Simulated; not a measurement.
# Cs2SbBr6, revPBE: a self-consistent calculation at fixed positions

Program: an electronic-structure code (development build), plane waves with its own PAW datasets. The cell is a known structure type with other elements put in, then strained and with its atoms displaced. It was generated, and needn't be a real material.

## Input

Lengths are in Å, energies in eV and positions fractional. Keys for the starting density, mixing and convergence are left out.

```yaml
crystal:
  lattice:
    - [0.014822, 5.408566, 5.318392]
    - [5.344339, 0.009666, 5.323549]
    - [5.294282, 5.363666, 0.059723]
  atoms:
    - { symbol: Cs, position: [0.246273, 0.274147, 0.25475] }
    - { symbol: Cs, position: [0.730692, 0.758899, 0.754918] }
    - { symbol: Sb, position: [0.022359, 0.01855, 0.994428] }
    - { symbol: Br, position: [0.78364, 0.263241, 0.203275] }
    - { symbol: Br, position: [0.246895, 0.770628, 0.214793] }
    - { symbol: Br, position: [0.209831, 0.799588, 0.74383] }
    - { symbol: Br, position: [0.7285, 0.273835, 0.746444] }
    - { symbol: Br, position: [0.23964, 0.259141, 0.703473] }
    - { symbol: Br, position: [0.768359, 0.752263, 0.240515] }
kpoints:
  mp_grid: { grid: [3, 3, 3], shift: [0.0, 0.5, 0.5] }
magnetization:
  spin_polarized: false
scf:
  occupations: { method: methfessel_paxton, width: 0.0554 }
  lower_state_search: "off"
hamiltonian:
  pseudopotentials: { kind: paw }
  xc: revpbe
basis:
  ecutwfc: 420
```

## Result

- Free energy: -34580.2200 eV per cell, -3842.2467 eV per atom (its zero depends on the PAW datasets)
- Energy extrapolated to zero smearing: -34580.2193 eV per cell
- Valence electrons: 75
- k-points at the start of the run: 14
- Spin: not polarised

Electrons near each atom are the smooth valence density's integral over a sphere (radii in Å: Cs 1.40, Sb 1.40, Br 1.40). The spheres may overlap, only waves up to 11 Å⁻¹ are summed, and the values aren't ionic charges.

| Atom | Electrons |
|---|---|
| Cs 1 | 6.71 |
| Cs 2 | 6.71 |
| Sb 3 | 13.26 |
| Br 4 | 6.20 |
| Br 5 | 6.21 |
| Br 6 | 6.16 |
| Br 7 | 6.07 |
| Br 8 | 6.19 |
| Br 9 | 6.09 |

Long-wave Fourier components of the smooth valence density, as its integral over the cell times exp(-iG·r), in electrons:

| h k l | d, Å | Re | Im |
|---|---|---|---|
| 1 1 1 | 6.184 | 16.5 | -2.26 |
| 0 1 0 | 6.170 | 12.9 | -1.67 |
| 1 0 0 | 6.161 | 14.9 | -1.65 |
| 0 0 1 | 6.092 | 13.9 | 0.73 |
| 1 0 1 | 5.381 | 10.2 | -0.39 |
| 0 1 1 | 5.311 | 10.9 | 2.23 |
| 1 1 0 | 5.291 | 10.0 | -4.55 |
| 1 -1 0 | 3.793 | 11.6 | -2.03 |
| 2 1 1 | 3.792 | 10.3 | -5.31 |
| 1 2 1 | 3.772 | 10.4 | -4.45 |
| 1 1 2 | 3.768 | 10.3 | -3.21 |
| 0 1 -1 | 3.753 | 10.6 | -1.24 |
| 1 0 -1 | 3.726 | 11.2 | 1.46 |
| 2 0 1 | 3.247 | 13.8 | -1.49 |

This state isn't known to be the ground state.
